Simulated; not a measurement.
# Rb2F6Ge, HSE06: a self-consistent calculation at fixed positions

Program: an electronic-structure code (development build), plane waves with its own PAW datasets. The cell is strained, with displaced atoms. It was generated, and needn't be a real material.

## Input

Lengths are in Å, energies in eV and positions fractional. Keys for the starting density, mixing and convergence are left out.

```yaml
crystal:
  lattice:
    - [5.695415, -0.019493, -0.10897]
    - [-2.864589, 5.017671, 0.116115]
    - [-0.089685, 0.05857, 4.861445]
  atoms:
    - { symbol: Rb, position: [0.362452, 0.687072, 0.708875] }
    - { symbol: Rb, position: [0.671613, 0.344881, 0.295911] }
    - { symbol: F, position: [0.132084, 0.875885, 0.217762] }
    - { symbol: F, position: [0.147036, 0.289197, 0.240085] }
    - { symbol: F, position: [0.709052, 0.841335, 0.212901] }
    - { symbol: F, position: [0.88179, 0.14914, 0.80908] }
    - { symbol: F, position: [0.288929, 0.135502, 0.784742] }
    - { symbol: F, position: [0.845012, 0.720104, 0.799239] }
    - { symbol: Ge, position: [0.002781, 0.011066, 0.993273] }
kpoints:
  mp_grid: { grid: [2, 2, 2], shift: [0, 0, 0] }
magnetization:
  spin_polarized: false
scf:
  occupations: { method: fermi_dirac }
hamiltonian:
  pseudopotentials: { kind: paw }
  xc: hse06
basis:
  ecutwfc: 420
```

## Result

The hybrid ran on the mesh above. Its free energy and density were then corrected to a 4×4×4 mesh, by adding the change that a PBE run showed between the two meshes.

- Free energy: -15691.0875 eV per cell, -1743.4542 eV per atom (its zero depends on the PAW datasets)
- Valence electrons: 74
- k-points at the start of the run: 8
- Spin: not polarised

Electrons near each atom are the smooth valence density's integral over a sphere (radii in Å: Rb 1.40, F 0.96, Ge 1.40). The spheres may overlap, only waves up to 11 Å⁻¹ are summed, and the values aren't ionic charges.

| Atom | Electrons |
|---|---|
| Rb 1 | 7.48 |
| Rb 2 | 7.48 |
| F 3 | 6.88 |
| F 4 | 6.78 |
| F 5 | 6.81 |
| F 6 | 7.00 |
| F 7 | 6.82 |
| F 8 | 6.83 |
| Ge 9 | 17.13 |

Long-wave Fourier components of the smooth valence density, as its integral over the cell times exp(-iG·r), in electrons:

| h k l | d, Å | Re | Im |
|---|---|---|---|
| 0 1 0 | 5.007 | 18.9 | -0.15 |
| 1 -1 0 | 4.962 | 21.5 | 0.53 |
| 1 0 0 | 4.936 | 17.8 | 0.32 |
| 0 0 1 | 4.858 | 16.9 | -0.15 |
| 1 -1 -1 | 3.551 | 16.5 | 0.77 |
| 0 1 1 | 3.529 | 12.7 | 1.49 |
| 1 0 -1 | 3.498 | 12.9 | 2.02 |
| 0 1 -1 | 3.445 | 16.4 | -1.41 |
| 1 0 1 | 3.427 | 15.9 | 0.78 |
| 1 -1 1 | 3.396 | 12.0 | 0.34 |
| 1 -2 0 | 2.887 | 9.76 | -1.43 |
| 1 1 0 | 2.872 | 7.63 | -4.47 |
| 2 -1 0 | 2.846 | 9.55 | 0.95 |
| 1 -2 -1 | 2.526 | 6.24 | -0.54 |

This state isn't known to be the ground state.
